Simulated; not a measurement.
# B8Ce4C8, PBE: a self-consistent calculation at fixed positions

Program: an electronic-structure code (development build), plane waves with its own PAW datasets. The cell is disordered. It was generated, and needn't be a real material.

## Input

Lengths are in Å, energies in eV and positions fractional. Keys for the starting density, mixing and convergence are left out.

```yaml
crystal:
  lattice:
    - [6.712461, -0.445618, -0.307073]
    - [0.526899, 5.432385, -0.164648]
    - [0.295709, -0.434799, 6.438897]
  atoms:
    - { symbol: B, position: [0.308593, 0.157989, 0.102601] }
    - { symbol: B, position: [0.159456, 0.316103, 0.877632] }
    - { symbol: B, position: [0.106749, 0.50303, 0.17641] }
    - { symbol: B, position: [0.663687, 0.593073, 0.436266] }
    - { symbol: B, position: [0.291921, 0.661749, 0.351895] }
    - { symbol: B, position: [0.944793, 0.488182, 0.648087] }
    - { symbol: B, position: [0.913934, 0.685715, 0.350228] }
    - { symbol: B, position: [0.919819, 0.260216, 0.133803] }
    - { symbol: Ce, position: [0.120829, 0.101427, 0.451097] }
    - { symbol: Ce, position: [0.628866, 0.044355, 0.300107] }
    - { symbol: Ce, position: [0.498888, 0.540143, 0.005054] }
    - { symbol: Ce, position: [0.754736, 0.041464, 0.797841] }
    - { symbol: C, position: [0.193276, 0.804059, 0.128231] }
    - { symbol: C, position: [0.151564, 0.679983, 0.59467] }
    - { symbol: C, position: [0.911844, 0.459881, 0.924145] }
    - { symbol: C, position: [0.083881, 0.035596, 0.989169] }
    - { symbol: C, position: [0.242207, 0.892752, 0.792477] }
    - { symbol: C, position: [0.950728, 0.765506, 0.02874] }
    - { symbol: C, position: [0.305266, 0.4353, 0.670292] }
    - { symbol: C, position: [0.435887, 0.910516, 0.610128] }
kpoints:
  mp_grid: { grid: [3, 4, 3], shift: [0.5, 0.0, 0.0] }
magnetization:
  spin_polarized: false
scf:
  occupations: { method: fermi_dirac }
  lower_state_search: "off"
hamiltonian:
  pseudopotentials: { kind: paw }
  xc: pbe
basis:
  ecutwfc: 420
```

## Result

- Free energy: -29533.1206 eV per cell, -1476.6560 eV per atom (its zero depends on the PAW datasets)
- Energy extrapolated to zero smearing: -29532.8053 eV per cell
- Valence electrons: 104
- k-points at the start of the run: 19
- Spin: not polarised

Electrons near each atom are the smooth valence density's integral over a sphere (radii in Å: B 1.15, Ce 1.40, C 1.06). The spheres may overlap, only waves up to 11 Å⁻¹ are summed, and the values aren't ionic charges.

| Atom | Electrons |
|---|---|
| B 1 | 2.79 |
| B 2 | 2.98 |
| B 3 | 3.09 |
| B 4 | 2.39 |
| B 5 | 2.82 |
| B 6 | 2.69 |
| B 7 | 2.66 |
| B 8 | 3.01 |
| Ce 9 | 9.62 |
| Ce 10 | 9.50 |
| Ce 11 | 9.47 |
| Ce 12 | 9.50 |
| C 13 | 3.90 |
| C 14 | 3.83 |
| C 15 | 3.87 |
| C 16 | 4.03 |
| C 17 | 3.67 |
| C 18 | 3.73 |
| C 19 | 3.58 |
| C 20 | 3.52 |

Long-wave Fourier components of the smooth valence density, as its integral over the cell times exp(-iG·r), in electrons:

| h k l | d, Å | Re | Im |
|---|---|---|---|
| 1 0 0 | 6.731 | 6.59 | -6.43 |
| 0 0 1 | 6.432 | 6.12 | -0.73 |
| 0 1 0 | 5.434 | 9.16 | 1.57 |
| 1 0 1 | 4.668 | 0.53 | 5.49 |
| 1 0 -1 | 4.633 | -0.76 | 2.17 |
| 0 1 -1 | 4.355 | -7.81 | 1.64 |
| 1 1 0 | 4.296 | 4.79 | 1.81 |
| 1 -1 0 | 4.163 | -2.06 | 5.82 |
| 0 1 1 | 3.973 | -6.09 | -1.45 |
| 1 1 -1 | 3.692 | 7.18 | -0.03 |
| 1 -1 1 | 3.622 | 0.50 | -1.27 |
| 1 1 1 | 3.465 | 6.28 | 2.83 |
| 1 -1 -1 | 3.380 | 7.67 | -0.43 |
| 2 0 0 | 3.365 | -1.87 | -8.02 |

This state isn't known to be the ground state.
